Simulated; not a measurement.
# Yb2Te2, PBE: a self-consistent calculation at fixed positions

Program: an electronic-structure code (development build), plane waves with its own PAW datasets. The cell matches entry 9008775 of the Crystallography Open Database, at 1.024 times its volume per atom.

## Input

Lengths are in Å, energies in eV and positions fractional. Keys for the starting density, mixing and convergence are left out.

```yaml
crystal:
  lattice:
    - [0.0, 3.20190608, 3.20190608]
    - [3.20190608, 0.0, 3.20190608]
    - [6.40381217, 6.40381217, 0.0]
  atoms:
    - { symbol: Yb, position: [0.0, 0.0, 0.0] }
    - { symbol: Yb, position: [0.0, 0.0, 0.5] }
    - { symbol: Te, position: [0.5, 0.5, 0.25] }
    - { symbol: Te, position: [0.5, 0.5, 0.75] }
kpoints:
  mp_grid: { grid: [5, 5, 3], shift: [0.5, 0.5, 0.0] }
magnetization:
  spin_polarized: true
scf:
  occupations: { method: fermi_dirac, width: 0.0117 }
hamiltonian:
  pseudopotentials: { kind: paw }
  xc: pbe
basis:
  ecutwfc: 420
```

## Result

- Free energy: -41556.0299 eV per cell, -10389.0075 eV per atom (its zero depends on the PAW datasets)
- Energy extrapolated to zero smearing: -41556.0295 eV per cell
- Valence electrons: 80
- k-points at the start of the run: 24
- Spin: collinear, with every site's spin moment under 0.01 μB

Electrons near each atom are the smooth valence density's integral over a sphere (radii in Å: Yb 1.40, Te 1.40). The spheres may overlap, only waves up to 11 Å⁻¹ are summed, and the values aren't ionic charges.

| Atom | Electrons |
|---|---|
| Yb 1 | 22.00 |
| Yb 2 | 22.00 |
| Te 3 | 14.24 |
| Te 4 | 14.24 |

Long-wave Fourier components of the smooth valence density, as its integral over the cell times exp(-iG·r), in electrons:

| h k l | d, Å | Re | Im |
|---|---|---|---|
| 0 0 2 | 3.697 | 14.4 | 0.00 |
| 1 0 0 | 3.697 | 14.4 | 0.00 |
| 1 1 2 | 3.697 | 14.4 | 0.00 |
| 0 1 0 | 3.697 | 14.4 | 0.00 |
| 1 0 2 | 3.202 | 54.1 | 0.00 |
| 1 1 0 | 3.202 | 54.1 | 0.00 |
| 0 1 2 | 3.202 | 54.1 | 0.00 |
| 0 1 -2 | 2.264 | 41.0 | 0.00 |
| 1 0 -2 | 2.264 | 41.0 | 0.00 |
| 1 1 4 | 2.264 | 41.0 | 0.00 |
| 2 1 2 | 2.264 | 41.0 | 0.00 |
| 1 -1 0 | 2.264 | 41.0 | 0.00 |
| 1 2 2 | 2.264 | 41.0 | 0.00 |
| 1 0 4 | 1.931 | 11.8 | 0.00 |

This state isn't known to be the ground state.
